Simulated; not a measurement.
# Ba4Cu2B2O4, PBE: a self-consistent calculation at fixed positions

Program: an electronic-structure code (development build), plane waves with its own PAW datasets. The cell is a known structure type with other elements put in, then strained and with its atoms displaced. It was generated, and needn't be a real material.

## Input

Lengths are in Å, energies in eV and positions fractional. Keys for the starting density, mixing and convergence are left out.

```yaml
crystal:
  lattice:
    - [5.903184, 3.27937, 0.081544]
    - [-2.057838, 3.435445, -0.151194]
    - [0.304957, -2.50415, 8.9298]
  atoms:
    - { symbol: Ba, position: [0.126969, 0.373161, 0.775917] }
    - { symbol: Ba, position: [0.62977, 0.894913, 0.765099] }
    - { symbol: Ba, position: [0.369252, 0.112375, 0.236333] }
    - { symbol: Ba, position: [0.863432, 0.640902, 0.228615] }
    - { symbol: Cu, position: [0.2405, 0.75085, 0.500195], spin: 1.0 }
    - { symbol: Cu, position: [0.732931, 0.251636, 0.490945], spin: 1.0 }
    - { symbol: B, position: [0.985797, 0.966965, 0.992909] }
    - { symbol: B, position: [0.497084, 0.499513, 0.988396] }
    - { symbol: O, position: [0.202657, 0.665229, 0.305691] }
    - { symbol: O, position: [0.732222, 0.160369, 0.317257] }
    - { symbol: O, position: [0.28237, 0.860249, 0.690061] }
    - { symbol: O, position: [0.768285, 0.353195, 0.674725] }
kpoints:
  mp_grid: { grid: [3, 5, 2], shift: [0.0, 0.5, 0.5] }
magnetization:
  spin_polarized: true
scf:
  occupations: { method: cold, width: 0.0351 }
hamiltonian:
  pseudopotentials: { kind: paw }
  xc: pbe
basis:
  ecutwfc: 420
```

## Result

- Free energy: -39626.2931 eV per cell, -3302.1911 eV per atom (its zero depends on the PAW datasets)
- Energy extrapolated to zero smearing: -39626.2926 eV per cell
- Valence electrons: 108
- k-points at the start of the run: 15
- Spin: collinear
- Total spin moment of the cell: about -0.1 μB

Electrons near each atom are the smooth valence density's integral over a sphere (radii in Å: Ba 1.40, Cu 1.40, B 1.15, O 0.95). The spheres may overlap, only waves up to 11 Å⁻¹ are summed, and the values aren't ionic charges. The spin moments are the program's own, from other spheres that don't overlap.

| Atom | Electrons | Spin moment, μB |
|---|---|---|
| Ba 1 | 7.54 | 0.01 |
| Ba 2 | 7.59 | -0.01 |
| Ba 3 | 7.54 | -0.01 |
| Ba 4 | 7.62 | 0.01 |
| Cu 5 | 19.77 | -0.01 |
| Cu 6 | 20.78 | 0.00 |
| B 7 | 2.20 | 0.83 |
| B 8 | 2.19 | -0.89 |
| O 9 | 5.79 | 0.00 |
| O 10 | 5.99 | 0.00 |
| O 11 | 5.82 | 0.00 |
| O 12 | 5.86 | 0.00 |

Long-wave Fourier components of the smooth valence density, as its integral over the cell times exp(-iG·r), in electrons:

| h k l | d, Å | Re | Im |
|---|---|---|---|
| 0 0 1 | 8.847 | -36.1 | -0.91 |
| 1 0 0 | 6.713 | -0.43 | 0.73 |
| 1 0 -1 | 5.639 | 0.00 | 0.46 |
| 1 0 1 | 5.097 | 2.30 | -1.94 |
| 0 0 2 | 4.423 | -0.34 | 2.20 |
| 0 1 -1 | 3.960 | -0.64 | 0.94 |
| 1 0 -2 | 3.885 | 0.11 | 0.09 |
| 0 1 0 | 3.834 | 1.27 | 0.47 |
| 1 0 2 | 3.528 | -1.85 | 1.36 |
| 1 -1 1 | 3.437 | 30.8 | 4.40 |
| 0 1 -2 | 3.429 | -3.99 | -1.00 |
| 1 -1 0 | 3.422 | -44.9 | -4.46 |
| 1 1 -1 | 3.386 | -46.6 | -0.13 |
| 2 0 0 | 3.356 | -46.2 | -5.55 |

This state isn't known to be the ground state.
